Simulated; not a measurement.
# Sn9Sb9, a composed functional: a self-consistent calculation at fixed positions

Program: an electronic-structure code (development build), plane waves with its own PAW datasets. The cell is a slab in vacuum. It was generated, and needn't be a real material.

## Input

Lengths are in Å, energies in eV and positions fractional. Keys for the starting density, mixing and convergence are left out.

```yaml
crystal:
  lattice:
    - [4.191177, 0.0, 0.0]
    - [1.900274, -3.890329, 0.0]
    - [0.0, 0.0, 48.69690723]
  atoms:
    - { symbol: Sn, position: [0.025092, 0.115987, 0.17454907] }
    - { symbol: Sn, position: [0.375965, 0.409472, 0.25155928] }
    - { symbol: Sn, position: [0.759044, 0.638234, 0.31666795] }
    - { symbol: Sn, position: [0.060871, 0.919072, 0.40509762] }
    - { symbol: Sn, position: [0.372514, 0.253683, 0.47888642] }
    - { symbol: Sn, position: [0.734344, 0.595431, 0.55438787] }
    - { symbol: Sn, position: [0.917891, 0.011834, 0.63556279] }
    - { symbol: Sn, position: [0.393819, 0.144399, 0.710014] }
    - { symbol: Sn, position: [0.689562, 0.521594, 0.78017815] }
    - { symbol: Sb, position: [0.834136, 0.727195, 0.20516739] }
    - { symbol: Sb, position: [0.072984, 0.063561, 0.28395368] }
    - { symbol: Sb, position: [0.325352, 0.31074, 0.35994536] }
    - { symbol: Sb, position: [0.673194, 0.69048, 0.43642546] }
    - { symbol: Sb, position: [0.073489, 0.851581, 0.52038684] }
    - { symbol: Sb, position: [0.445242, 0.248413, 0.5918604] }
    - { symbol: Sb, position: [0.788512, 0.403004, 0.66822451] }
    - { symbol: Sb, position: [0.944375, 0.950283, 0.7502467] }
    - { symbol: Sb, position: [0.247113, 0.166239, 0.82545093] }
kpoints:
  mp_grid: { grid: [5, 5, 1], shift: [0.0, 0.5, 0.0] }
magnetization:
  spin_polarized: false
scf:
  occupations: { method: fermi_dirac }
  lower_state_search: "off"
hamiltonian:
  pseudopotentials: { kind: paw }
  xc:
    exchange: { pbe: { weight: 1.0, kappa: 1.148, mu: 0.2346 } }
    correlation: { pbe: { weight: 1.0, beta: 0.0564 } }
efield:
  axis: 3
  dipole_correction: true
basis:
  ecutwfc: 420
```

## Result

- Free energy: -112986.7394 eV per cell, -6277.0411 eV per atom (its zero depends on the PAW datasets)
- Energy extrapolated to zero smearing: -112986.5433 eV per cell
- Valence electrons: 261
- k-points at the start of the run: 13
- Spin: not polarised

Electrons near each atom are the smooth valence density's integral over a sphere (radii in Å: Sn 1.40, Sb 1.40). The spheres may overlap, only waves up to 11 Å⁻¹ are summed, and the values aren't ionic charges.

| Atom | Electrons |
|---|---|
| Sn 1 | 12.21 |
| Sn 2 | 12.16 |
| Sn 3 | 12.18 |
| Sn 4 | 12.21 |
| Sn 5 | 12.06 |
| Sn 6 | 12.22 |
| Sn 7 | 12.56 |
| Sn 8 | 12.13 |
| Sn 9 | 12.21 |
| Sb 10 | 13.17 |
| Sb 11 | 13.20 |
| Sb 12 | 12.94 |
| Sb 13 | 13.15 |
| Sb 14 | 13.11 |
| Sb 15 | 13.05 |
| Sb 16 | 13.42 |
| Sb 17 | 13.19 |
| Sb 18 | 12.84 |

Long-wave Fourier components of the smooth valence density, as its integral over the cell times exp(-iG·r), in electrons:

| h k l | d, Å | Re | Im |
|---|---|---|---|
| 0 0 1 | 48.697 | -98.2 | -1.38 |
| 0 0 2 | 24.349 | -58.1 | -2.71 |
| 0 0 3 | 16.232 | -9.32 | 2.54 |
| 0 0 4 | 12.174 | 24.0 | -0.16 |
| 0 0 5 | 9.739 | 21.9 | 1.23 |
| 0 0 6 | 8.116 | 4.97 | 2.89 |
| 0 0 7 | 6.957 | -1.43 | -2.65 |
| 0 0 8 | 6.087 | -20.4 | -14.9 |
| 0 0 9 | 5.411 | -5.96 | 18.2 |
| 0 0 10 | 4.870 | -0.79 | 5.86 |
| 0 0 11 | 4.427 | 14.5 | -9.17 |
| 0 0 12 | 4.058 | 14.7 | -12.6 |
| 0 1 0 | 3.890 | 12.8 | -18.5 |
| 0 1 1 | 3.878 | 20.2 | 5.61 |

This state isn't known to be the ground state.
